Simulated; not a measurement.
# HoS2Na, PBE: a self-consistent calculation at fixed positions

Program: an electronic-structure code (development build), plane waves with its own PAW datasets. The cell matches entry 4030529 of the Crystallography Open Database, at 1.009 times its volume per atom.

## Input

Lengths are in Å, energies in eV and positions fractional. Keys for the starting density, mixing and convergence are left out.

```yaml
crystal:
  lattice:
    - [1.982869, 3.434428, 0.0]
    - [-1.982869, 3.434428, 0.0]
    - [0.0, -2.289615, 6.631327]
  atoms:
    - { symbol: Ho, position: [0.0, 0.0, 0.0] }
    - { symbol: S, position: [0.25749, 0.25749, 0.77247] }
    - { symbol: S, position: [0.74251, 0.74251, 0.22753] }
    - { symbol: Na, position: [0.5, 0.5, 0.5] }
kpoints:
  mp_grid: { grid: [5, 5, 3], shift: [0.5, 0.5, 0.5] }
magnetization:
  spin_polarized: false
scf:
  occupations: { method: fermi_dirac }
  lower_state_search: "off"
hamiltonian:
  pseudopotentials: { kind: paw }
  xc: pbe
basis:
  ecutwfc: 420
```

## Result

- Free energy: -14614.2198 eV per cell, -3653.5550 eV per atom (its zero depends on the PAW datasets)
- Energy extrapolated to zero smearing: -14613.8828 eV per cell
- Valence electrons: 42
- k-points at the start of the run: 24
- Spin: not polarised

Electrons near each atom are the smooth valence density's integral over a sphere (radii in Å: Ho 1.40, S 1.32, Na 1.40). The spheres may overlap, only waves up to 11 Å⁻¹ are summed, and the values aren't ionic charges.

| Atom | Electrons |
|---|---|
| Ho 1 | 18.92 |
| S 2 | 5.36 |
| S 3 | 5.36 |
| Na 4 | 8.26 |

Long-wave Fourier components of the smooth valence density, as its integral over the cell times exp(-iG·r), in electrons:

| h k l | d, Å | Re | Im |
|---|---|---|---|
| 0 0 1 | 6.631 | 12.0 | 0.00 |
| 1 0 0 | 3.384 | 7.30 | 0.00 |
| 0 1 0 | 3.384 | 7.30 | 0.00 |
| 1 1 -1 | 3.384 | 7.30 | 0.00 |
| 0 0 2 | 3.316 | 15.3 | 0.00 |
| 1 0 -1 | 3.246 | 15.0 | 0.00 |
| 0 1 -1 | 3.246 | 15.0 | 0.00 |
| 1 1 0 | 3.246 | 15.0 | 0.00 |
| 1 0 1 | 2.826 | 24.2 | 0.00 |
| 1 1 -2 | 2.826 | 24.2 | 0.00 |
| 0 1 1 | 2.826 | 24.2 | 0.00 |
| 1 0 -2 | 2.600 | 4.96 | 0.00 |
| 0 1 -2 | 2.600 | 4.96 | 0.00 |
| 1 1 1 | 2.600 | 4.96 | 0.00 |

This state isn't known to be the ground state.
